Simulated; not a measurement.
# Bi6F12, PBE: a self-consistent calculation at fixed positions

Program: an electronic-structure code (development build), plane waves with its own PAW datasets. The cell is a slab in vacuum. It was generated, and needn't be a real material.

## Input

Lengths are in Å, energies in eV and positions fractional. Keys for the starting density, mixing and convergence are left out.

```yaml
crystal:
  lattice:
    - [5.604944, 0.0, 0.0]
    - [0.075736, 5.608171, 0.0]
    - [0.0, 0.0, 27.67055728]
  atoms:
    - { symbol: Bi, position: [0.997616, 0.998896, 0.33603252] }
    - { symbol: Bi, position: [0.021944, 0.00385, 0.46951815] }
    - { symbol: Bi, position: [0.019755, 0.97415, 0.59814875] }
    - { symbol: Bi, position: [0.508519, 0.508006, 0.40164219] }
    - { symbol: Bi, position: [0.536859, 0.493843, 0.53372859] }
    - { symbol: Bi, position: [0.546847, 0.487183, 0.66390719] }
    - { symbol: F, position: [0.312768, 0.304599, 0.33504225] }
    - { symbol: F, position: [0.310287, 0.285416, 0.46929728] }
    - { symbol: F, position: [0.331129, 0.293796, 0.60045436] }
    - { symbol: F, position: [0.211673, 0.788539, 0.40188074] }
    - { symbol: F, position: [0.235652, 0.79626, 0.53375808] }
    - { symbol: F, position: [0.244196, 0.780089, 0.66495776] }
    - { symbol: F, position: [0.705472, 0.696038, 0.33510975] }
    - { symbol: F, position: [0.727676, 0.680465, 0.46683766] }
    - { symbol: F, position: [0.719355, 0.681416, 0.59170968] }
    - { symbol: F, position: [0.819598, 0.201032, 0.40262525] }
    - { symbol: F, position: [0.836816, 0.196929, 0.53225727] }
    - { symbol: F, position: [0.839745, 0.180849, 0.66225892] }
kpoints:
  mp_grid: { grid: [3, 3, 1], shift: [0.5, 0.5, 0.0] }
magnetization:
  spin_polarized: false
scf:
  occupations: { method: fermi_dirac }
hamiltonian:
  pseudopotentials: { kind: paw }
  xc: pbe
basis:
  ecutwfc: 420
efield:
  axis: 3
  dipole_correction: true
```

## Result

- Free energy: -84075.5995 eV per cell, -4670.8666 eV per atom (its zero depends on the PAW datasets)
- Energy extrapolated to zero smearing: -84075.4407 eV per cell
- Valence electrons: 174
- k-points at the start of the run: 5
- Spin: not polarised

Electrons near each atom are the smooth valence density's integral over a sphere (radii in Å: Bi 1.40, F 0.96). The spheres may overlap, only waves up to 11 Å⁻¹ are summed, and the values aren't ionic charges.

| Atom | Electrons |
|---|---|
| Bi 1 | 12.54 |
| Bi 2 | 12.61 |
| Bi 3 | 12.51 |
| Bi 4 | 12.49 |
| Bi 5 | 12.64 |
| Bi 6 | 12.57 |
| F 7 | 6.62 |
| F 8 | 6.68 |
| F 9 | 6.64 |
| F 10 | 6.67 |
| F 11 | 6.68 |
| F 12 | 6.63 |
| F 13 | 6.63 |
| F 14 | 6.67 |
| F 15 | 6.69 |
| F 16 | 6.66 |
| F 17 | 6.69 |
| F 18 | 6.65 |

Long-wave Fourier components of the smooth valence density, as its integral over the cell times exp(-iG·r), in electrons:

| h k l | d, Å | Re | Im |
|---|---|---|---|
| 0 0 1 | 27.671 | -133 | 0.19 |
| 0 0 2 | 13.835 | 44.2 | -0.70 |
| 0 0 3 | 9.223 | 24.5 | 1.35 |
| 0 0 4 | 6.918 | -33.4 | -1.63 |
| 0 1 0 | 5.608 | -1.64 | 0.73 |
| 1 0 0 | 5.604 | 0.58 | 2.78 |
| 0 0 5 | 5.534 | 1.53 | 1.33 |
| 0 1 1 | 5.496 | 1.37 | -7.61 |
| 0 1 -1 | 5.496 | 1.04 | 6.43 |
| 1 0 1 | 5.493 | -1.99 | -9.25 |
| 1 0 -1 | 5.493 | 0.49 | 5.68 |
| 0 1 2 | 5.197 | -0.18 | 4.89 |
| 0 1 -2 | 5.197 | -0.24 | -4.53 |
| 1 0 2 | 5.194 | 2.63 | 5.33 |

This state isn't known to be the ground state.
